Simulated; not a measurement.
# Ag3Mg3As3, PBE: a self-consistent calculation at fixed positions

Program: an electronic-structure code (development build), plane waves with its own PAW datasets. The cell is a slab in vacuum. It was generated, and needn't be a real material.

## Input

Lengths are in Å, energies in eV and positions fractional. Keys for the starting density, mixing and convergence are left out.

```yaml
crystal:
  lattice:
    - [4.442855, 0.0, 0.0]
    - [2.118181, 3.955285, 0.0]
    - [0.0, 0.0, 25.28707521]
  atoms:
    - { symbol: Ag, position: [0.400736, 0.431414, 0.3669611] }
    - { symbol: Ag, position: [0.716135, 0.792131, 0.50024866] }
    - { symbol: Ag, position: [0.254396, 0.998665, 0.6438489] }
    - { symbol: Mg, position: [0.146424, 0.034256, 0.33955222] }
    - { symbol: Mg, position: [0.474708, 0.381933, 0.46826122] }
    - { symbol: Mg, position: [0.798837, 0.69658, 0.5940839] }
    - { symbol: As, position: [0.7735, 0.790333, 0.39813366] }
    - { symbol: As, position: [0.097925, 0.122357, 0.53093075] }
    - { symbol: As, position: [0.507409, 0.35882, 0.66044778] }
kpoints:
  mp_grid: { grid: [5, 5, 1], shift: [0.5, 0.5, 0.0] }
magnetization:
  spin_polarized: false
scf:
  occupations: { method: fermi_dirac }
hamiltonian:
  pseudopotentials: { kind: paw }
  xc: pbe
basis:
  ecutwfc: 420
```

## Result

- Free energy: -43110.3235 eV per cell, -4790.0359 eV per atom (its zero depends on the PAW datasets)
- Energy extrapolated to zero smearing: -43110.2506 eV per cell
- Valence electrons: 132
- k-points at the start of the run: 13
- Spin: not polarised

Electrons near each atom are the smooth valence density's integral over a sphere (radii in Å: Ag 1.40, Mg 1.40, As 1.40). The spheres may overlap, only waves up to 11 Å⁻¹ are summed, and the values aren't ionic charges.

| Atom | Electrons |
|---|---|
| Ag 1 | 18.25 |
| Ag 2 | 18.36 |
| Ag 3 | 18.20 |
| Mg 4 | 8.94 |
| Mg 5 | 9.04 |
| Mg 6 | 9.05 |
| As 7 | 14.07 |
| As 8 | 14.02 |
| As 9 | 13.97 |

Long-wave Fourier components of the smooth valence density, as its integral over the cell times exp(-iG·r), in electrons:

| h k l | d, Å | Re | Im |
|---|---|---|---|
| 0 0 1 | 25.287 | -101 | 2.66 |
| 0 0 2 | 12.643 | 32.1 | -0.81 |
| 0 0 3 | 8.429 | 23.3 | -4.15 |
| 0 0 4 | 6.322 | -30.9 | 5.89 |
| 0 0 5 | 5.057 | -2.36 | -0.04 |
| 0 0 6 | 4.215 | 40.3 | -10.4 |
| 0 1 0 | 3.955 | 8.41 | 2.78 |
| 1 0 0 | 3.917 | -16.6 | -3.52 |
| 0 1 1 | 3.908 | -2.23 | 1.98 |
| 0 1 -1 | 3.908 | -11.6 | -14.9 |
| 1 0 1 | 3.870 | 13.2 | -5.72 |
| 1 0 -1 | 3.870 | 6.82 | -2.53 |
| 1 1 0 | 3.830 | -8.18 | -0.51 |
| 1 1 1 | 3.787 | 26.0 | 0.29 |

This state isn't known to be the ground state.
